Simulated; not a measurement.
# Ce2Cr2Sn6, a composed functional: a self-consistent calculation at fixed positions

Program: an electronic-structure code (development build), plane waves with its own PAW datasets. The cell is a known structure type with other elements put in, then strained and with its atoms displaced. It was generated, and needn't be a real material.

## Input

Lengths are in Å, energies in eV and positions fractional. Keys for the starting density, mixing and convergence are left out.

```yaml
crystal:
  lattice:
    - [6.647736, 0.009363, 0.03381]
    - [-3.31576, 5.765525, 0.027525]
    - [0.031458, 0.047734, 6.202376]
  atoms:
    - { symbol: Ce, position: [0.355837, 0.676505, 0.749565] }
    - { symbol: Ce, position: [0.688559, 0.351827, 0.244376] }
    - { symbol: Cr, position: [0.988053, 0.009106, 0.974316] }
    - { symbol: Cr, position: [0.010533, 0.975223, 0.488965] }
    - { symbol: Sn, position: [0.190184, 0.379646, 0.262249] }
    - { symbol: Sn, position: [0.836783, 0.200894, 0.727316] }
    - { symbol: Sn, position: [0.597309, 0.807549, 0.270378] }
    - { symbol: Sn, position: [0.798122, 0.61378, 0.754638] }
    - { symbol: Sn, position: [0.181793, 0.822422, 0.252331] }
    - { symbol: Sn, position: [0.423306, 0.201133, 0.717839] }
kpoints:
  mp_grid: { grid: [3, 3, 3], shift: [0.5, 0.5, 0.5] }
magnetization:
  spin_polarized: false
scf:
  occupations: { method: fermi_dirac }
  lower_state_search: "off"
hamiltonian:
  pseudopotentials: { kind: paw }
  xc: { exchange: { pbe: 0.31, slater: 0.69 }, correlation: pbesol }
basis:
  ecutwfc: 420
```

## Result

- Free energy: -54858.8711 eV per cell, -5485.8871 eV per atom (its zero depends on the PAW datasets)
- Energy extrapolated to zero smearing: -54858.5323 eV per cell
- Valence electrons: 136
- k-points at the start of the run: 14
- Spin: not polarised

Electrons near each atom are the smooth valence density's integral over a sphere (radii in Å: Ce 1.40, Cr 1.40, Sn 1.40). The spheres may overlap, only waves up to 11 Å⁻¹ are summed, and the values aren't ionic charges.

| Atom | Electrons |
|---|---|
| Ce 1 | 9.29 |
| Ce 2 | 9.30 |
| Cr 3 | 13.23 |
| Cr 4 | 13.45 |
| Sn 5 | 12.37 |
| Sn 6 | 12.46 |
| Sn 7 | 12.39 |
| Sn 8 | 12.48 |
| Sn 9 | 12.47 |
| Sn 10 | 12.43 |

Long-wave Fourier components of the smooth valence density, as its integral over the cell times exp(-iG·r), in electrons:

| h k l | d, Å | Re | Im |
|---|---|---|---|
| 0 0 1 | 6.202 | -6.27 | 0.92 |
| 0 1 0 | 5.770 | 14.4 | 0.86 |
| 1 0 0 | 5.767 | 14.7 | 2.33 |
| 1 -1 0 | 5.753 | 14.8 | -0.94 |
| 1 0 1 | 4.258 | -13.5 | 0.97 |
| 0 1 1 | 4.257 | 11.3 | -0.05 |
| 1 -1 1 | 4.220 | 10.5 | 3.59 |
| 1 -1 -1 | 4.215 | -10.3 | 1.49 |
| 0 1 -1 | 4.192 | -14.1 | 0.28 |
| 1 0 -1 | 4.189 | 16.8 | 2.92 |
| 1 1 0 | 3.333 | 18.5 | -3.31 |
| 1 -2 0 | 3.325 | 14.4 | -2.99 |
| 2 -1 0 | 3.324 | 17.9 | 0.11 |
| 0 0 2 | 3.101 | -39.8 | 2.57 |

This state isn't known to be the ground state.
